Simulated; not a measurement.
# MoF6Cs2, a composed functional: a self-consistent calculation at fixed positions

Program: an electronic-structure code (development build), plane waves with its own PAW datasets. The cell is a known structure type with other elements put in, at an estimated volume. It was generated, and needn't be a real material.

## Input

Lengths are in Å, energies in eV and positions fractional. Keys for the starting density, mixing and convergence are left out.

```yaml
crystal:
  lattice:
    - [3.035742, 5.258056, 0.0]
    - [-3.035742, 5.258056, 0.0]
    - [0.0, 0.0, 4.801062]
  atoms:
    - { symbol: Mo, position: [0.0, 0.0, 0.0] }
    - { symbol: F, position: [0.156, 0.688, 0.202] }
    - { symbol: F, position: [0.156, 0.156, 0.202] }
    - { symbol: F, position: [0.688, 0.156, 0.202] }
    - { symbol: F, position: [0.844, 0.312, 0.798] }
    - { symbol: F, position: [0.312, 0.844, 0.798] }
    - { symbol: F, position: [0.844, 0.844, 0.798] }
    - { symbol: Cs, position: [0.33333, 0.33334, 0.669] }
    - { symbol: Cs, position: [0.66667, 0.66666, 0.331] }
kpoints:
  mp_grid: { grid: [4, 4, 4], shift: [0.0, 0.0, 0.0] }
magnetization:
  spin_polarized: false
scf:
  occupations: { method: fermi_dirac }
  lower_state_search: "off"
hamiltonian:
  pseudopotentials: { kind: paw }
  xc:
    exchange: { pbe: { weight: 1.0, kappa: 0.724, mu: 0.2516 } }
    correlation: pbesol
basis:
  ecutwfc: 420
```

## Result

- Free energy: -21281.6205 eV per cell, -2364.6245 eV per atom (its zero depends on the PAW datasets)
- Energy extrapolated to zero smearing: -21281.4401 eV per cell
- Valence electrons: 74
- k-points at the start of the run: 13
- Spin: not polarised

Electrons near each atom are the smooth valence density's integral over a sphere (radii in Å: Mo 1.40, F 0.96, Cs 1.40). The spheres may overlap, only waves up to 11 Å⁻¹ are summed, and the values aren't ionic charges.

| Atom | Electrons |
|---|---|
| Mo 1 | 13.73 |
| F 2 | 6.76 |
| F 3 | 6.76 |
| F 4 | 6.76 |
| F 5 | 6.76 |
| F 6 | 6.76 |
| F 7 | 6.76 |
| Cs 8 | 6.72 |
| Cs 9 | 6.72 |

Long-wave Fourier components of the smooth valence density, as its integral over the cell times exp(-iG·r), in electrons:

| h k l | d, Å | Re | Im |
|---|---|---|---|
| 0 1 0 | 5.258 | 14.5 | 0.00 |
| 1 0 0 | 5.258 | 14.5 | 0.00 |
| 1 1 0 | 5.258 | 14.5 | 0.00 |
| 0 0 1 | 4.801 | 16.5 | 0.00 |
| 0 1 1 | 3.545 | 11.0 | 0.00 |
| 0 1 -1 | 3.545 | 15.5 | 0.00 |
| 1 0 1 | 3.545 | 11.0 | 0.00 |
| 1 0 -1 | 3.545 | 15.5 | 0.00 |
| 1 1 1 | 3.545 | 15.5 | 0.00 |
| 1 1 -1 | 3.545 | 11.0 | 0.00 |
| 1 -1 0 | 3.036 | 3.21 | 0.00 |
| 1 2 0 | 3.036 | 3.21 | 0.00 |
| 2 1 0 | 3.036 | 3.21 | 0.00 |
| 0 2 0 | 2.629 | -10.5 | 0.00 |

This state isn't known to be the ground state.
